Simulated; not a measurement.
# Pd4Sb8, PBE: a self-consistent calculation at fixed positions

Program: an electronic-structure code (development build), plane waves with its own PAW datasets. The cell is a slab in vacuum. It was generated, and needn't be a real material.

## Input

Lengths are in Å, energies in eV and positions fractional. Keys for the starting density, mixing and convergence are left out.

```yaml
crystal:
  lattice:
    - [6.435609, 0.0, 0.0]
    - [0.118571, 6.547849, 0.0]
    - [0.0, 0.0, 15.284689]
  atoms:
    - { symbol: Pd, position: [0.991993, 0.993103, 0.021083] }
    - { symbol: Pd, position: [0.501542, 0.48877, 0.026773] }
    - { symbol: Pd, position: [0.991505, 0.483678, 0.241024] }
    - { symbol: Pd, position: [0.505585, 0.988857, 0.239392] }
    - { symbol: Sb, position: [0.395166, 0.369346, 0.189097] }
    - { symbol: Sb, position: [0.870435, 0.099758, 0.28572] }
    - { symbol: Sb, position: [0.592237, 0.900102, 0.074272] }
    - { symbol: Sb, position: [0.106278, 0.594508, 0.407172] }
    - { symbol: Sb, position: [0.603921, 0.594098, 0.291443] }
    - { symbol: Sb, position: [0.132549, 0.869913, 0.189852] }
    - { symbol: Sb, position: [0.403702, 0.100331, 0.402736] }
    - { symbol: Sb, position: [0.884893, 0.382871, 0.069411] }
kpoints:
  mp_grid: { grid: [3, 3, 1], shift: [0.5, 0.5, 0.0] }
magnetization:
  spin_polarized: false
scf:
  occupations: { method: fermi_dirac }
  lower_state_search: "off"
hamiltonian:
  pseudopotentials: { kind: paw }
  xc: pbe
basis:
  ecutwfc: 420
```

## Result

- Free energy: -79764.1120 eV per cell, -6647.0093 eV per atom (its zero depends on the PAW datasets)
- Energy extrapolated to zero smearing: -79763.9787 eV per cell
- Valence electrons: 192
- k-points at the start of the run: 5
- Spin: not polarised

Electrons near each atom are the smooth valence density's integral over a sphere (radii in Å: Pd 1.40, Sb 1.40). The spheres may overlap, only waves up to 11 Å⁻¹ are summed, and the values aren't ionic charges.

| Atom | Electrons |
|---|---|
| Pd 1 | 17.08 |
| Pd 2 | 17.14 |
| Pd 3 | 17.34 |
| Pd 4 | 17.54 |
| Sb 5 | 13.18 |
| Sb 6 | 13.10 |
| Sb 7 | 12.94 |
| Sb 8 | 12.83 |
| Sb 9 | 13.13 |
| Sb 10 | 13.09 |
| Sb 11 | 12.86 |
| Sb 12 | 12.96 |

Long-wave Fourier components of the smooth valence density, as its integral over the cell times exp(-iG·r), in electrons:

| h k l | d, Å | Re | Im |
|---|---|---|---|
| 0 0 1 | 15.285 | 43.0 | -125 |
| 0 0 2 | 7.642 | -18.1 | -16.2 |
| 0 1 0 | 6.548 | 0.47 | -2.90 |
| 1 0 0 | 6.435 | -4.59 | 2.51 |
| 0 1 1 | 6.019 | 0.04 | -1.63 |
| 0 1 -1 | 6.019 | 3.41 | -1.44 |
| 1 0 1 | 5.931 | -0.43 | 21.5 |
| 1 0 -1 | 5.931 | -0.88 | 12.6 |
| 0 0 3 | 5.095 | 26.5 | -2.38 |
| 0 1 2 | 4.972 | -0.94 | -1.17 |
| 0 1 -2 | 4.972 | 0.23 | 0.85 |
| 1 0 2 | 4.922 | 8.60 | 2.72 |
| 1 0 -2 | 4.922 | -4.19 | -0.82 |
| 1 1 0 | 4.632 | -0.17 | 1.19 |

This state isn't known to be the ground state.
